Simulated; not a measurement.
# Ba2Yb2F12, a composed functional: a self-consistent calculation at fixed positions

Program: an electronic-structure code (development build), plane waves with its own PAW datasets. The cell is a known structure type with other elements put in, then strained and with its atoms displaced. It was generated, and needn't be a real material.

## Input

Lengths are in Å, energies in eV and positions fractional. Keys for the starting density, mixing and convergence are left out.

```yaml
crystal:
  lattice:
    - [3.718959, 5.602225, -0.100079]
    - [3.812234, -5.665102, -0.03977]
    - [0.099528, 0.028933, -5.361074]
  atoms:
    - { symbol: Ba, position: [0.251823, 0.747151, 0.555896] }
    - { symbol: Ba, position: [0.749231, 0.214204, 0.435927] }
    - { symbol: Yb, position: [0.251261, 0.243923, 0.999881] }
    - { symbol: Yb, position: [0.777974, 0.761906, 0.015102] }
    - { symbol: F, position: [0.433103, 0.585247, 0.818832] }
    - { symbol: F, position: [0.062051, 0.941404, 0.817348] }
    - { symbol: F, position: [0.579205, 0.449194, 0.148759] }
    - { symbol: F, position: [0.926124, 0.061161, 0.163208] }
    - { symbol: F, position: [0.688075, 0.918943, 0.713248] }
    - { symbol: F, position: [0.831282, 0.586274, 0.741964] }
    - { symbol: F, position: [0.938538, 0.669438, 0.252353] }
    - { symbol: F, position: [0.535046, 0.800581, 0.281699] }
    - { symbol: F, position: [0.311263, 0.064174, 0.245348] }
    - { symbol: F, position: [0.182105, 0.439655, 0.233698] }
    - { symbol: F, position: [0.069358, 0.320162, 0.755079] }
    - { symbol: F, position: [0.456684, 0.18618, 0.749439] }
kpoints:
  mp_grid: { grid: [3, 3, 4], shift: [0.5, 0.5, 0.0] }
magnetization:
  spin_polarized: false
scf:
  occupations: { method: methfessel_paxton, width: 0.0605 }
  lower_state_search: "off"
hamiltonian:
  pseudopotentials: { kind: paw }
  xc: { exchange: pbe, correlation: lda }
basis:
  ecutwfc: 420
```

## Result

- Free energy: -49608.3832 eV per cell, -3100.5239 eV per atom (its zero depends on the PAW datasets)
- Energy extrapolated to zero smearing: -49608.3806 eV per cell
- Valence electrons: 152
- k-points at the start of the run: 19
- Spin: not polarised

Electrons near each atom are the smooth valence density's integral over a sphere (radii in Å: Ba 1.40, Yb 1.40, F 0.96). The spheres may overlap, only waves up to 11 Å⁻¹ are summed, and the values aren't ionic charges.

| Atom | Electrons |
|---|---|
| Ba 1 | 7.47 |
| Ba 2 | 7.43 |
| Yb 3 | 22.57 |
| Yb 4 | 22.56 |
| F 5 | 6.69 |
| F 6 | 6.79 |
| F 7 | 6.73 |
| F 8 | 6.83 |
| F 9 | 6.72 |
| F 10 | 6.72 |
| F 11 | 6.76 |
| F 12 | 6.75 |
| F 13 | 6.77 |
| F 14 | 6.74 |
| F 15 | 6.73 |
| F 16 | 6.74 |

Long-wave Fourier components of the smooth valence density, as its integral over the cell times exp(-iG·r), in electrons:

| h k l | d, Å | Re | Im |
|---|---|---|---|
| 0 1 0 | 6.308 | 2.87 | 3.00 |
| 1 0 0 | 6.210 | 3.85 | -0.35 |
| 1 -1 0 | 5.633 | 43.7 | -0.30 |
| 0 0 1 | 5.358 | 38.9 | -1.20 |
| 0 1 1 | 4.135 | 0.01 | -2.58 |
| 1 0 1 | 4.133 | 5.30 | -2.03 |
| 0 1 -1 | 4.034 | -2.25 | -3.57 |
| 1 0 -1 | 3.985 | 4.33 | -1.59 |
| 1 -1 1 | 3.904 | 53.8 | -4.82 |
| 1 -1 -1 | 3.861 | 53.6 | -5.73 |
| 1 1 0 | 3.763 | -37.1 | 3.83 |
| 1 -2 0 | 3.383 | 2.08 | -0.83 |
| 2 -1 0 | 3.338 | 6.06 | -0.07 |
| 0 2 0 | 3.154 | -26.3 | -3.78 |

This state isn't known to be the ground state.
